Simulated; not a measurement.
# SnHgK2Se4, r2SCAN: a self-consistent calculation at fixed positions

Program: an electronic-structure code (development build), plane waves with its own PAW datasets. The cell is strained, with displaced atoms. It was generated, and needn't be a real material.

## Input

Lengths are in Å, energies in eV and positions fractional. Keys for the starting density, mixing and convergence are left out.

```yaml
crystal:
  lattice:
    - [-4.140522, 3.913592, 3.567078]
    - [3.982386, -3.892846, 3.359409]
    - [4.258828, 4.011152, -3.542994]
  atoms:
    - { symbol: Sn, position: [0.514522, 0.524811, 0.030771] }
    - { symbol: Hg, position: [0.028043, 0.0187, 0.017866] }
    - { symbol: K, position: [0.472127, 0.997505, 0.49875] }
    - { symbol: K, position: [0.010905, 0.475129, 0.493302] }
    - { symbol: Se, position: [0.539347, 0.559187, 0.649484] }
    - { symbol: Se, position: [0.439013, 0.068235, 0.005694] }
    - { symbol: Se, position: [0.933479, 0.917692, 0.327539] }
    - { symbol: Se, position: [0.109084, 0.448921, 0.99033] }
kpoints:
  mp_grid: { grid: [4, 4, 3], shift: [0.0, 0.5, 0.0] }
magnetization:
  spin_polarized: false
scf:
  occupations: { method: fermi_dirac, width: 0.1485 }
  lower_state_search: "off"
hamiltonian:
  pseudopotentials: { kind: paw }
  xc: r2scan
basis:
  ecutwfc: 500
```

## Result

- Free energy: -44870.2593 eV per cell, -5608.7824 eV per atom (its zero depends on the PAW datasets)
- Energy extrapolated to zero smearing: -44870.2581 eV per cell
- Valence electrons: 116
- k-points at the start of the run: 24
- Spin: not polarised

Electrons near each atom are the smooth valence density's integral over a sphere (radii in Å: Sn 1.40, Hg 1.40, K 1.40, Se 1.40). The spheres may overlap, only waves up to 11 Å⁻¹ are summed, and the values aren't ionic charges.

| Atom | Electrons |
|---|---|
| Sn 1 | 12.26 |
| Hg 2 | 18.61 |
| K 3 | 7.84 |
| K 4 | 7.85 |
| Se 5 | 14.98 |
| Se 6 | 14.97 |
| Se 7 | 15.15 |
| Se 8 | 15.09 |

Long-wave Fourier components of the smooth valence density, as its integral over the cell times exp(-iG·r), in electrons:

| h k l | d, Å | Re | Im |
|---|---|---|---|
| 0 0 1 | 5.794 | 27.4 | -5.20 |
| 1 -1 0 | 5.626 | 25.3 | 2.23 |
| 1 0 -1 | 5.420 | 2.90 | 2.18 |
| 1 0 0 | 5.230 | 2.53 | -8.65 |
| 0 1 -1 | 5.194 | 5.09 | 6.31 |
| 0 1 0 | 5.183 | 4.29 | 0.54 |
| 1 -1 -1 | 4.116 | 11.4 | 4.84 |
| 1 -1 1 | 3.961 | 4.48 | -3.78 |
| 1 1 -1 | 3.461 | -12.1 | 1.36 |
| 1 0 -2 | 3.313 | 1.39 | -40.1 |
| 2 -1 -1 | 3.258 | 10.2 | 31.9 |
| 0 1 -2 | 3.219 | 2.65 | -30.0 |
| 0 1 1 | 3.212 | 7.58 | -31.0 |
| 1 0 1 | 3.184 | 6.37 | -32.6 |

This state isn't known to be the ground state.
